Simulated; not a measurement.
# B2Ga4, r2SCAN0: a self-consistent calculation at fixed positions

Program: an electronic-structure code (development build), plane waves with its own PAW datasets. The cell is a known structure type with other elements put in, at an estimated volume, with no exact symmetry. It was generated, and needn't be a real material.

## Input

Lengths are in Å, energies in eV and positions fractional. Keys for the starting density, mixing and convergence are left out.

```yaml
crystal:
  lattice:
    - [4.09751444, 0.0802205, 0.05862564]
    - [-1.97928368, 3.47107255, -0.08239058]
    - [0.09425028, -0.09853007, 6.56064647]
  atoms:
    - { symbol: B, position: [0.932318, 0.006886, 0.259898] }
    - { symbol: B, position: [0.983661, 0.986282, 0.731018] }
    - { symbol: Ga, position: [0.319288, 0.614519, 0.429367] }
    - { symbol: Ga, position: [0.657664, 0.434208, 0.983071] }
    - { symbol: Ga, position: [0.287278, 0.636838, 0.046051] }
    - { symbol: Ga, position: [0.655491, 0.338804, 0.557344] }
kpoints:
  mp_grid: { grid: [3, 3, 2], shift: [0, 0, 0] }
magnetization:
  spin_polarized: false
scf:
  occupations: { method: methfessel_paxton, width: 0.2459 }
hamiltonian:
  pseudopotentials: { kind: paw }
  xc: r2scan0
basis:
  ecutwfc: 500
```

## Result

The hybrid ran on the mesh above. Its free energy and density were then corrected to a 5×5×3 mesh, by adding the change that an r2SCAN run showed between the two meshes.

- Free energy: -15461.2067 eV per cell, -2576.8678 eV per atom (its zero depends on the PAW datasets)
- Valence electrons: 58
- k-points at the start of the run: 10
- Spin: not polarised

Electrons near each atom are the smooth valence density's integral over a sphere (radii in Å: B 1.15, Ga 1.40). The spheres may overlap, only waves up to 11 Å⁻¹ are summed, and the values aren't ionic charges.

| Atom | Electrons |
|---|---|
| B 1 | 2.18 |
| B 2 | 2.07 |
| Ga 3 | 12.19 |
| Ga 4 | 12.33 |
| Ga 5 | 12.39 |
| Ga 6 | 12.09 |

Long-wave Fourier components of the smooth valence density, as its integral over the cell times exp(-iG·r), in electrons:

| h k l | d, Å | Re | Im |
|---|---|---|---|
| 0 0 1 | 6.556 | 0.91 | -3.04 |
| 1 0 0 | 3.599 | -14.4 | -1.32 |
| 0 1 0 | 3.508 | -24.9 | 1.72 |
| 1 -1 0 | 3.476 | -7.80 | -0.50 |
| 0 0 2 | 3.278 | 27.6 | -2.26 |
| 1 0 1 | 3.168 | -8.30 | -0.58 |
| 1 0 -1 | 3.142 | 10.4 | -0.61 |
| 0 1 -1 | 3.134 | -11.3 | 2.81 |
| 1 -1 1 | 3.124 | 12.5 | -0.42 |
| 0 1 1 | 3.054 | 3.96 | 6.85 |
| 1 -1 -1 | 3.021 | -8.30 | -3.55 |
| 1 0 2 | 2.436 | -8.46 | 0.38 |
| 1 -1 2 | 2.434 | -13.4 | -0.14 |
| 0 1 -2 | 2.433 | -15.5 | 0.75 |

This state isn't known to be the ground state.
